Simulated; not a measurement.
# Cr2O6Y2, PBE: a self-consistent calculation at fixed positions

Program: an electronic-structure code (development build), plane waves with its own PAW datasets. The cell is a known structure type with other elements put in, at an estimated volume. It was generated, and needn't be a real material.

## Input

Lengths are in Å, energies in eV and positions fractional. Keys for the starting density, mixing and convergence are left out.

```yaml
crystal:
  lattice:
    - [0.0, 3.94317804, 3.94317804]
    - [3.94317804, 0.0, 3.94317804]
    - [3.94317804, 3.94317804, 0.0]
  atoms:
    - { symbol: Cr, position: [0.0, 0.0, 0.0], spin: 3.0 }
    - { symbol: Cr, position: [0.5, 0.5, 0.5], spin: -3.0 }
    - { symbol: O, position: [0.75, 0.25, 0.25] }
    - { symbol: O, position: [0.25, 0.75, 0.75] }
    - { symbol: O, position: [0.25, 0.75, 0.25] }
    - { symbol: O, position: [0.75, 0.25, 0.75] }
    - { symbol: O, position: [0.25, 0.25, 0.75] }
    - { symbol: O, position: [0.75, 0.75, 0.25] }
    - { symbol: "Y", position: [0.25, 0.25, 0.25] }
    - { symbol: "Y", position: [0.75, 0.75, 0.75] }
kpoints:
  mp_grid: { grid: [4, 4, 4], shift: [0.0, 0.0, 0.0] }
magnetization:
  spin_polarized: true
scf:
  occupations: { method: fermi_dirac, width: 0.0345 }
hamiltonian:
  pseudopotentials: { kind: paw }
  xc: pbe
basis:
  ecutwfc: 420
```

## Result

- Free energy: -17867.4565 eV per cell, -1786.7456 eV per atom (its zero depends on the PAW datasets)
- Energy extrapolated to zero smearing: -17867.4565 eV per cell
- Valence electrons: 86
- k-points at the start of the run: 8
- Spin: collinear
- Total spin moment of the cell: about 0.0 μB

Electrons near each atom are the smooth valence density's integral over a sphere (radii in Å: Cr 1.40, O 0.95, Y 1.40). The spheres may overlap, only waves up to 11 Å⁻¹ are summed, and the values aren't ionic charges. The spin moments are the program's own, from other spheres that don't overlap.

| Atom | Electrons | Spin moment, μB |
|---|---|---|
| Cr 1 | 14.24 | 2.24 |
| Cr 2 | 14.24 | -2.24 |
| O 3 | 5.68 | 0.00 |
| O 4 | 5.68 | 0.00 |
| O 5 | 5.68 | 0.00 |
| O 6 | 5.68 | 0.00 |
| O 7 | 5.68 | 0.00 |
| O 8 | 5.68 | 0.00 |
| Y 9 | 8.52 | 0.00 |
| Y 10 | 8.52 | 0.00 |

Long-wave Fourier components of the smooth valence density, as the integral over the cell of the density times exp(-iG·r), in electrons:

| h k l | d, Å | Re | Im |
|---|---|---|---|
| 0 1 1 | 3.943 | 18.5 | 0.00 |
| 1 0 1 | 3.943 | 18.5 | 0.00 |
| 1 1 0 | 3.943 | 18.5 | 0.00 |
| 1 -1 0 | 2.788 | 18.6 | 0.00 |
| 0 1 -1 | 2.788 | 18.6 | 0.00 |
| 1 0 -1 | 2.788 | 18.6 | 0.00 |
| 1 2 1 | 2.788 | 18.6 | 0.00 |
| 2 1 1 | 2.788 | 18.6 | 0.00 |
| 1 1 2 | 2.788 | 18.6 | 0.00 |
| 0 2 0 | 2.277 | -13.4 | 0.00 |
| 2 0 0 | 2.277 | -13.4 | 0.00 |
| 0 0 2 | 2.277 | -13.4 | 0.00 |
| 2 2 2 | 2.277 | -13.4 | 0.00 |
| 0 2 2 | 1.972 | 36.1 | 0.00 |

This state isn't known to be the ground state.
